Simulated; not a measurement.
# Br3NLi6, PBE: a self-consistent calculation at fixed positions

Program: an electronic-structure code (development build), plane waves with its own PAW datasets. The cell matches entry 4004099 of the Crystallography Open Database, at 1.008 times its volume per atom.

## Input

Lengths are in Å, energies in eV and positions fractional. Keys for the starting density, mixing and convergence are left out.

```yaml
crystal:
  lattice:
    - [0.0, 4.474138, 4.474138]
    - [4.474138, 0.0, 4.474138]
    - [4.474138, 4.474138, 0.0]
  atoms:
    - { symbol: Br, position: [0.0, 0.0, 0.0] }
    - { symbol: Br, position: [0.75, 0.75, 0.75] }
    - { symbol: Br, position: [0.25, 0.25, 0.25] }
    - { symbol: "N", position: [0.5, 0.5, 0.5] }
    - { symbol: Li, position: [0.3176, 0.6824, 0.3176] }
    - { symbol: Li, position: [0.3176, 0.6824, 0.6824] }
    - { symbol: Li, position: [0.6824, 0.3176, 0.6824] }
    - { symbol: Li, position: [0.6824, 0.3176, 0.3176] }
    - { symbol: Li, position: [0.3176, 0.3176, 0.6824] }
    - { symbol: Li, position: [0.6824, 0.6824, 0.3176] }
kpoints:
  mp_grid: { grid: [4, 4, 4], shift: [0.0, 0.0, 0.0] }
magnetization:
  spin_polarized: false
scf:
  occupations: { method: fermi_dirac }
  lower_state_search: "off"
hamiltonian:
  pseudopotentials: { kind: paw }
  xc: pbe
basis:
  ecutwfc: 420
```

## Result

- Free energy: -9969.5132 eV per cell, -996.9513 eV per atom (its zero depends on the PAW datasets)
- Energy extrapolated to zero smearing: -9969.5132 eV per cell
- Valence electrons: 44
- k-points at the start of the run: 8
- Spin: not polarised

Electrons near each atom are the smooth valence density's integral over a sphere (radii in Å: Br 1.40, N 1.02, Li 1.40). The spheres may overlap, only waves up to 11 Å⁻¹ are summed, and the values aren't ionic charges.

| Atom | Electrons |
|---|---|
| Br 1 | 6.10 |
| Br 2 | 6.06 |
| Br 3 | 6.06 |
| N 4 | 5.29 |
| Li 5 | 3.74 |
| Li 6 | 3.74 |
| Li 7 | 3.74 |
| Li 8 | 3.74 |
| Li 9 | 3.74 |
| Li 10 | 3.74 |

Long-wave Fourier components of the smooth valence density, as its integral over the cell times exp(-iG·r), in electrons:

| h k l | d, Å | Re | Im |
|---|---|---|---|
| 0 0 1 | 5.166 | -5.44 | 0.00 |
| 0 1 0 | 5.166 | -5.44 | 0.00 |
| 1 0 0 | 5.166 | -5.44 | 0.00 |
| 1 1 1 | 5.166 | -5.44 | 0.00 |
| 0 1 1 | 4.474 | 5.93 | 0.00 |
| 1 0 1 | 4.474 | 5.93 | 0.00 |
| 1 1 0 | 4.474 | 5.93 | 0.00 |
| 0 1 -1 | 3.164 | 12.4 | 0.00 |
| 1 0 -1 | 3.164 | 12.4 | 0.00 |
| 1 1 2 | 3.164 | 12.4 | 0.00 |
| 1 2 1 | 3.164 | 12.4 | 0.00 |
| 1 -1 0 | 3.164 | 12.4 | 0.00 |
| 2 1 1 | 3.164 | 12.4 | 0.00 |
| 0 1 2 | 2.698 | -0.72 | 0.00 |

This state isn't known to be the ground state.
